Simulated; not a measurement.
# CeNi2C5, r2SCAN +U: a self-consistent calculation at fixed positions

Program: an electronic-structure code (development build), plane waves with its own PAW datasets. The cell is a known structure type with other elements put in, at an estimated volume. It was generated, and needn't be a real material.

## Input

Lengths are in Å, energies in eV and positions fractional. Keys for the starting density, mixing and convergence are left out.

```yaml
crystal:
  lattice:
    - [0.0, 0.0, 3.54877893]
    - [3.11719464, -4.25622112, 1.77438996]
    - [3.11719464, 4.25622112, -1.77438996]
  atoms:
    - { symbol: Ce, position: [0.0, 0.0, 0.0], spin: 1.0 }
    - { symbol: Ni, position: [0.7629, 0.7371, 0.2629], spin: -2.0 }
    - { symbol: Ni, position: [0.2371, 0.2629, 0.7371], spin: 2.0 }
    - { symbol: C, position: [0.3413, 0.8486, 0.5312], spin: 0.0 }
    - { symbol: C, position: [0.6587, 0.1514, 0.4688], spin: 0.0 }
    - { symbol: C, position: [0.6587, 0.5312, 0.8486], spin: 0.0 }
    - { symbol: C, position: [0.3413, 0.4688, 0.1514], spin: 0.0 }
    - { symbol: C, position: [0.0, 0.5, 0.5], spin: 0.0 }
kpoints:
  mp_grid: { grid: [6, 4, 4], shift: [0.0, 0.0, 0.0] }
magnetization:
  spin_polarized: true
scf:
  occupations: { method: fermi_dirac }
hamiltonian:
  pseudopotentials: { kind: paw }
  xc: r2scan
  hubbard:
    projectors: all-electron-ortho-atomic
    sites:
      - { species: Ce, l: f, u_eff: 3.81 }
      - { species: Ni, l: d, u_eff: 4.7 }
basis:
  ecutwfc: 500
```

## Result

- Free energy: -19517.6231 eV per cell, -2439.7029 eV per atom (its zero depends on the PAW datasets)
- Energy extrapolated to zero smearing: -19517.5676 eV per cell
- Valence electrons: 68
- k-points at the start of the run: 34
- Spin: collinear
- Total spin moment of the cell: about 1.0 μB

Electrons near each atom are the smooth valence density's integral over a sphere (radii in Å: Ce 1.40, Ni 1.38, C 1.06). The spheres may overlap, only waves up to 11 Å⁻¹ are summed, and the values aren't ionic charges. The spin moments are the program's own, from other spheres that don't overlap.

| Atom | Electrons | Spin moment, μB |
|---|---|---|
| Ce 1 | 9.23 | 0.99 |
| Ni 2 | 18.15 | -0.75 |
| Ni 3 | 18.16 | 0.73 |
| C 4 | 3.33 | 0.17 |
| C 5 | 3.33 | -0.16 |
| C 6 | 3.33 | -0.16 |
| C 7 | 3.33 | 0.17 |
| C 8 | 3.26 | 0.00 |

Long-wave Fourier components of the smooth valence density, as its integral over the cell times exp(-iG·r), in electrons:

| h k l | d, Å | Re | Im |
|---|---|---|---|
| 0 0 1 | 5.030 | -0.29 | 0.00 |
| 0 1 0 | 5.030 | -0.29 | 0.00 |
| 0 1 -1 | 4.256 | -25.4 | 0.00 |
| 1 1 -1 | 3.276 | 4.50 | 0.00 |
| 1 0 0 | 3.276 | 4.50 | 0.00 |
| 0 1 1 | 3.117 | 28.0 | 0.00 |
| 1 0 -1 | 3.084 | -21.8 | 0.00 |
| 1 1 0 | 3.084 | -21.8 | 0.00 |
| 0 2 -1 | 2.583 | 10.2 | 0.00 |
| 0 1 -2 | 2.583 | 10.2 | 0.00 |
| 0 0 2 | 2.515 | -17.5 | 0.00 |
| 0 2 0 | 2.515 | -17.5 | 0.00 |
| 1 0 1 | 2.497 | 24.7 | 0.00 |
| 1 1 -2 | 2.497 | 24.7 | 0.00 |

This state isn't known to be the ground state. An open f shell has many self-consistent states, and a run often ends in a higher one.
